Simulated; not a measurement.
# SnPd4Sc2, PBE: a self-consistent calculation at fixed positions

Program: an electronic-structure code (development build), plane waves with its own PAW datasets. The cell is a crystal's, with a point defect. It was generated, and needn't be a real material.

## Input

Lengths are in Å, energies in eV and positions fractional. Keys for the starting density, mixing and convergence are left out.

```yaml
crystal:
  lattice:
    - [-3.300929, 6.761977, 3.388679]
    - [3.337735, 0.027529, 3.370427]
    - [3.28374, 3.331632, 0.081524]
  atoms:
    - { symbol: Sn, position: [0.249584, 0.775429, 0.484067] }
    - { symbol: Pd, position: [0.120106, 0.354126, 0.270167] }
    - { symbol: Pd, position: [0.636666, 0.890913, 0.249742] }
    - { symbol: Pd, position: [0.370415, 0.115875, 0.762129] }
    - { symbol: Pd, position: [0.885309, 0.653451, 0.711558] }
    - { symbol: Sc, position: [0.990796, 0.985664, 0.002257] }
    - { symbol: Sc, position: [0.497857, 0.482521, 0.013869] }
kpoints:
  mp_grid: { grid: [3, 5, 5], shift: [0.0, 0.0, 0.0] }
magnetization:
  spin_polarized: false
scf:
  occupations: { method: fermi_dirac }
  lower_state_search: "off"
hamiltonian:
  pseudopotentials: { kind: paw }
  xc: pbe
basis:
  ecutwfc: 420
```

## Result

- Free energy: -38191.2287 eV per cell, -5455.8898 eV per atom (its zero depends on the PAW datasets)
- Energy extrapolated to zero smearing: -38191.1666 eV per cell
- Valence electrons: 108
- k-points at the start of the run: 38
- Spin: not polarised

Electrons near each atom are the smooth valence density's integral over a sphere (radii in Å: Sn 1.40, Pd 1.40, Sc 1.40). The spheres may overlap, only waves up to 11 Å⁻¹ are summed, and the values aren't ionic charges.

| Atom | Electrons |
|---|---|
| Sn 1 | 12.30 |
| Pd 2 | 17.25 |
| Pd 3 | 17.12 |
| Pd 4 | 17.26 |
| Pd 5 | 17.16 |
| Sc 6 | 9.50 |
| Sc 7 | 9.41 |

Long-wave Fourier components of the smooth valence density, as its integral over the cell times exp(-iG·r), in electrons:

| h k l | d, Å | Re | Im |
|---|---|---|---|
| 1 0 0 | 7.725 | 2.37 | -12.1 |
| 0 1 0 | 4.016 | 6.46 | 9.60 |
| 0 1 1 | 4.011 | -0.84 | -11.3 |
| 1 0 1 | 3.982 | -3.29 | 8.65 |
| 1 1 1 | 3.892 | 7.14 | 1.64 |
| 2 0 0 | 3.863 | 4.95 | 1.07 |
| 1 -1 0 | 3.850 | 7.44 | -2.51 |
| 0 0 1 | 3.767 | 1.17 | -2.04 |
| 2 0 1 | 3.348 | -27.8 | 2.73 |
| 1 1 0 | 3.333 | -27.3 | 2.58 |
| 1 -1 -1 | 3.301 | -27.6 | 0.73 |
| 2 1 1 | 3.109 | -2.93 | 11.1 |
| 2 -1 0 | 3.065 | -0.73 | 8.93 |
| 1 0 -1 | 2.996 | -4.89 | 6.58 |

This state isn't known to be the ground state.
